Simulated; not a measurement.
# Ga3Mg3La3, PBE: a self-consistent calculation at fixed positions

Program: an electronic-structure code (development build), plane waves with its own PAW datasets. The cell matches entry 7222781 of the Crystallography Open Database, at 1.012 times its volume per atom.

## Input

Lengths are in Å, energies in eV and positions fractional. Keys for the starting density, mixing and convergence are left out.

```yaml
crystal:
  lattice:
    - [7.631932, 0.0, 0.0]
    - [-3.815966, 6.609452, 0.0]
    - [0.0, 0.0, 4.614096]
  atoms:
    - { symbol: Ga, position: [0.3333, 0.6667, 0.5] }
    - { symbol: Ga, position: [0.6667, 0.3333, 0.5] }
    - { symbol: Ga, position: [0.0, 0.0, 0.0] }
    - { symbol: Mg, position: [0.2415, 0.0, 0.5] }
    - { symbol: Mg, position: [0.7585, 0.7585, 0.5] }
    - { symbol: Mg, position: [0.0, 0.2415, 0.5] }
    - { symbol: La, position: [0.57829, 0.0, 0.0] }
    - { symbol: La, position: [0.42171, 0.42171, 0.0] }
    - { symbol: La, position: [0.0, 0.57829, 0.0] }
kpoints:
  mp_grid: { grid: [3, 3, 4], shift: [0.0, 0.0, 0.0] }
magnetization:
  spin_polarized: false
scf:
  occupations: { method: fermi_dirac }
  lower_state_search: "off"
hamiltonian:
  pseudopotentials: { kind: paw }
  xc: pbe
basis:
  ecutwfc: 420
```

## Result

- Free energy: -35875.1386 eV per cell, -3986.1265 eV per atom (its zero depends on the PAW datasets)
- Energy extrapolated to zero smearing: -35875.0624 eV per cell
- Valence electrons: 102
- k-points at the start of the run: 12
- Spin: not polarised

Electrons near each atom are the smooth valence density's integral over a sphere (radii in Å: Ga 1.40, Mg 1.40, La 1.40). The spheres may overlap, only waves up to 11 Å⁻¹ are summed, and the values aren't ionic charges.

| Atom | Electrons |
|---|---|
| Ga 1 | 12.01 |
| Ga 2 | 12.01 |
| Ga 3 | 11.98 |
| Mg 4 | 8.92 |
| Mg 5 | 8.92 |
| Mg 6 | 8.92 |
| La 7 | 8.22 |
| La 8 | 8.22 |
| La 9 | 8.22 |

Long-wave Fourier components of the smooth valence density, as its integral over the cell times exp(-iG·r), in electrons:

| h k l | d, Å | Re | Im |
|---|---|---|---|
| 0 1 0 | 6.609 | 3.41 | 0.00 |
| 1 0 0 | 6.609 | 3.41 | 0.00 |
| 1 -1 0 | 6.609 | 3.40 | 0.00 |
| 0 0 1 | 4.614 | -15.6 | 0.00 |
| 1 1 0 | 3.816 | 17.2 | -4.81 |
| 1 -2 0 | 3.816 | 17.2 | -4.81 |
| 2 -1 0 | 3.816 | 17.2 | 4.81 |
| 0 1 1 | 3.783 | 7.57 | 0.00 |
| 0 1 -1 | 3.783 | 7.57 | 0.00 |
| 1 0 1 | 3.783 | 7.57 | 0.00 |
| 1 0 -1 | 3.783 | 7.57 | 0.00 |
| 1 -1 1 | 3.783 | 7.58 | 0.00 |
| 1 -1 -1 | 3.783 | 7.58 | 0.00 |
| 0 2 0 | 3.305 | 2.33 | 0.00 |

This state isn't known to be the ground state.
